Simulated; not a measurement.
# Al2B2O6ClBr2, a composed functional: a self-consistent calculation at fixed positions

Program: an electronic-structure code (development build), plane waves with its own PAW datasets. The cell is a stack of two films. It was generated, and needn't be a real material.

## Input

Lengths are in Å, energies in eV and positions fractional. Keys for the starting density, mixing and convergence are left out.

```yaml
crystal:
  lattice:
    - [4.287639, -0.081881, -0.053597]
    - [-2.072904, -3.698363, 0.093905]
    - [-0.148831, -0.215172, 11.714933]
  atoms:
    - { symbol: Al, position: [0.777027, 0.084904, 0.165731] }
    - { symbol: Al, position: [0.450201, 0.405991, 0.379326] }
    - { symbol: B, position: [0.448769, 0.41186, 0.053503] }
    - { symbol: B, position: [0.112734, 0.727882, 0.275119] }
    - { symbol: O, position: [0.455204, 0.111131, 0.052457] }
    - { symbol: O, position: [0.137002, 0.410732, 0.057572] }
    - { symbol: O, position: [0.756744, 0.717453, 0.050543] }
    - { symbol: O, position: [0.122174, 0.059341, 0.272985] }
    - { symbol: O, position: [0.431462, 0.756124, 0.271288] }
    - { symbol: O, position: [0.806911, 0.427761, 0.273833] }
    - { symbol: Cl, position: [0.409776, 0.129316, 0.526554] }
    - { symbol: Br, position: [0.082144, 0.474553, 0.649646] }
    - { symbol: Br, position: [0.746876, 0.804159, 0.897664] }
kpoints:
  mp_grid: { grid: [5, 5, 2], shift: [0.0, 0.5, 0.0] }
magnetization:
  spin_polarized: false
scf:
  occupations: { method: fermi_dirac }
  lower_state_search: "off"
hamiltonian:
  pseudopotentials: { kind: paw }
  xc: { exchange: b88, correlation: lyp }
basis:
  ecutwfc: 420
```

## Result

- Free energy: -11489.2420 eV per cell, -883.7878 eV per atom (its zero depends on the PAW datasets)
- Energy extrapolated to zero smearing: -11489.1331 eV per cell
- Valence electrons: 69
- k-points at the start of the run: 26
- Spin: not polarised

Electrons near each atom are the smooth valence density's integral over a sphere (radii in Å: Al 1.40, B 1.15, O 0.95, Cl 1.28, Br 1.40). The spheres may overlap, only waves up to 11 Å⁻¹ are summed, and the values aren't ionic charges.

| Atom | Electrons |
|---|---|
| Al 1 | 3.23 |
| Al 2 | 2.90 |
| B 3 | 6.15 |
| B 4 | 5.83 |
| O 5 | 5.95 |
| O 6 | 5.89 |
| O 7 | 5.95 |
| O 8 | 5.98 |
| O 9 | 6.04 |
| O 10 | 6.02 |
| Cl 11 | 6.32 |
| Br 12 | 5.95 |
| Br 13 | 6.19 |

Long-wave Fourier components of the smooth valence density, as its integral over the cell times exp(-iG·r), in electrons:

| h k l | d, Å | Re | Im |
|---|---|---|---|
| 0 0 1 | 11.706 | 10.7 | -20.6 |
| 0 0 2 | 5.853 | 1.21 | -8.31 |
| 0 0 3 | 3.902 | 14.2 | 7.74 |
| 1 0 0 | 3.780 | -1.91 | -2.87 |
| 0 1 0 | 3.735 | -2.11 | -0.91 |
| 1 -1 0 | 3.656 | 0.25 | -2.84 |
| 1 0 -1 | 3.602 | 1.28 | 4.92 |
| 0 1 1 | 3.597 | -1.59 | 3.02 |
| 1 0 1 | 3.593 | -2.82 | 7.62 |
| 1 -1 -1 | 3.531 | 10.6 | 3.10 |
| 0 1 -1 | 3.521 | -1.49 | 5.35 |
| 1 -1 1 | 3.450 | 3.70 | 4.53 |
| 0 1 2 | 3.203 | -4.21 | -0.82 |
| 1 0 -2 | 3.182 | -2.93 | 0.69 |

This state isn't known to be the ground state.
